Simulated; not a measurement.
# UB2Os3, PBE: a self-consistent calculation at fixed positions

Program: an electronic-structure code (development build), plane waves with its own PAW datasets. The cell matches entry 1510805 of the Crystallography Open Database, at 1.030 times its volume per atom.

## Input

Lengths are in Å, energies in eV and positions fractional. Keys for the starting density, mixing and convergence are left out.

```yaml
crystal:
  lattice:
    - [5.5782419, 0.0, 0.0]
    - [-2.78912095, 4.83090091, 0.0]
    - [0.0, 0.0, 3.00576641]
  atoms:
    - { symbol: U, position: [0.0, 0.0, 0.0] }
    - { symbol: B, position: [0.3333, 0.6667, 0.0] }
    - { symbol: B, position: [0.6666, 0.3333, 0.0] }
    - { symbol: Os, position: [0.5, 0.0, 0.5] }
    - { symbol: Os, position: [0.5, 0.5, 0.5] }
    - { symbol: Os, position: [0.0, 0.5, 0.5] }
kpoints:
  mp_grid: { grid: [4, 4, 6], shift: [0.0, 0.0, 0.0] }
magnetization:
  spin_polarized: true
scf:
  occupations: { method: gaussian, width: 0.0104 }
hamiltonian:
  pseudopotentials: { kind: paw }
  xc: pbe
basis:
  ecutwfc: 420
```

## Result

- Free energy: -48557.9484 eV per cell, -8092.9914 eV per atom (its zero depends on the PAW datasets)
- Energy extrapolated to zero smearing: -48557.9483 eV per cell
- Valence electrons: 68
- k-points at the start of the run: 28
- Spin: collinear
- Total spin moment of the cell: about 1.3 μB

Electrons near each atom are the smooth valence density's integral over a sphere (radii in Å: U 1.40, B 1.15, Os 1.40). The spheres may overlap, only waves up to 11 Å⁻¹ are summed, and the values aren't ionic charges. The spin moments are the program's own, from other spheres that don't overlap.

| Atom | Electrons | Spin moment, μB |
|---|---|---|
| U 1 | 10.98 | 1.37 |
| B 2 | 3.33 | -0.01 |
| B 3 | 3.33 | -0.01 |
| Os 4 | 15.20 | -0.08 |
| Os 5 | 15.20 | -0.08 |
| Os 6 | 15.20 | -0.08 |

Long-wave Fourier components of the smooth valence density, as the integral over the cell of the density times exp(-iG·r), in electrons:

| h k l | d, Å | Re | Im |
|---|---|---|---|
| 0 1 0 | 4.831 | -5.39 | 0.00 |
| 1 0 0 | 4.831 | -5.39 | 0.00 |
| 1 -1 0 | 4.831 | -5.39 | 0.00 |
| 0 0 1 | 3.006 | -19.1 | 0.00 |
| 1 1 0 | 2.789 | -1.32 | 0.00 |
| 1 -2 0 | 2.789 | -1.32 | 0.00 |
| 2 -1 0 | 2.789 | -1.32 | 0.00 |
| 0 1 1 | 2.552 | 10.3 | 0.00 |
| 0 1 -1 | 2.552 | 10.3 | 0.00 |
| 1 0 1 | 2.552 | 10.3 | 0.00 |
| 1 0 -1 | 2.552 | 10.3 | 0.00 |
| 1 -1 1 | 2.552 | 10.3 | 0.00 |
| 1 -1 -1 | 2.552 | 10.3 | 0.00 |
| 0 2 0 | 2.416 | 23.3 | 0.00 |

This state isn't known to be the ground state. An open f shell has many self-consistent states, and a run often ends in a higher one.
